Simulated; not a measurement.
# LuRh, PBE: a self-consistent calculation at fixed positions

Program: an electronic-structure code (development build), plane waves with its own PAW datasets. The cell matches entry 2310896 of the Crystallography Open Database, at 1.010 times its volume per atom.

## Input

Lengths are in Å, energies in eV and positions fractional. Keys for the starting density, mixing and convergence are left out.

```yaml
crystal:
  lattice:
    - [3.343201, 0.0, 0.0]
    - [0.0, 3.343201, 0.0]
    - [0.0, 0.0, 3.343201]
  atoms:
    - { symbol: Lu, position: [0.0, 0.0, 0.0] }
    - { symbol: Rh, position: [0.5, 0.5, 0.5] }
kpoints:
  mp_grid: { grid: [5, 5, 5], shift: [0.5, 0.5, 0.5] }
magnetization:
  spin_polarized: false
scf:
  occupations: { method: fermi_dirac }
  lower_state_search: "off"
hamiltonian:
  pseudopotentials: { kind: paw }
  xc: pbe
basis:
  ecutwfc: 420
```

## Result

- Free energy: -21137.0213 eV per cell, -10568.5106 eV per atom (its zero depends on the PAW datasets)
- Energy extrapolated to zero smearing: -21136.9834 eV per cell
- Valence electrons: 42
- k-points at the start of the run: 10
- Spin: not polarised

Electrons near each atom are the smooth valence density's integral over a sphere (radii in Å: Lu 1.40, Rh 1.40). The spheres may overlap, only waves up to 11 Å⁻¹ are summed, and the values aren't ionic charges.

| Atom | Electrons |
|---|---|
| Lu 1 | 23.06 |
| Rh 2 | 16.27 |

Long-wave Fourier components of the smooth valence density, as its integral over the cell times exp(-iG·r), in electrons:

| h k l | d, Å | Re | Im |
|---|---|---|---|
| 0 0 1 | 3.343 | 6.57 | 0.00 |
| 0 1 0 | 3.343 | 6.57 | 0.00 |
| 1 0 0 | 3.343 | 6.57 | 0.00 |
| 0 1 1 | 2.364 | 23.0 | 0.00 |
| 0 1 -1 | 2.364 | 23.0 | 0.00 |
| 1 0 1 | 2.364 | 23.0 | 0.00 |
| 1 0 -1 | 2.364 | 23.0 | 0.00 |
| 1 1 0 | 2.364 | 23.0 | 0.00 |
| 1 -1 0 | 2.364 | 23.0 | 0.00 |
| 1 1 1 | 1.930 | 5.87 | 0.00 |
| 1 1 -1 | 1.930 | 5.87 | 0.00 |
| 1 -1 1 | 1.930 | 5.87 | 0.00 |
| 1 -1 -1 | 1.930 | 5.87 | 0.00 |
| 0 0 2 | 1.672 | 14.9 | 0.00 |

This state isn't known to be the ground state.
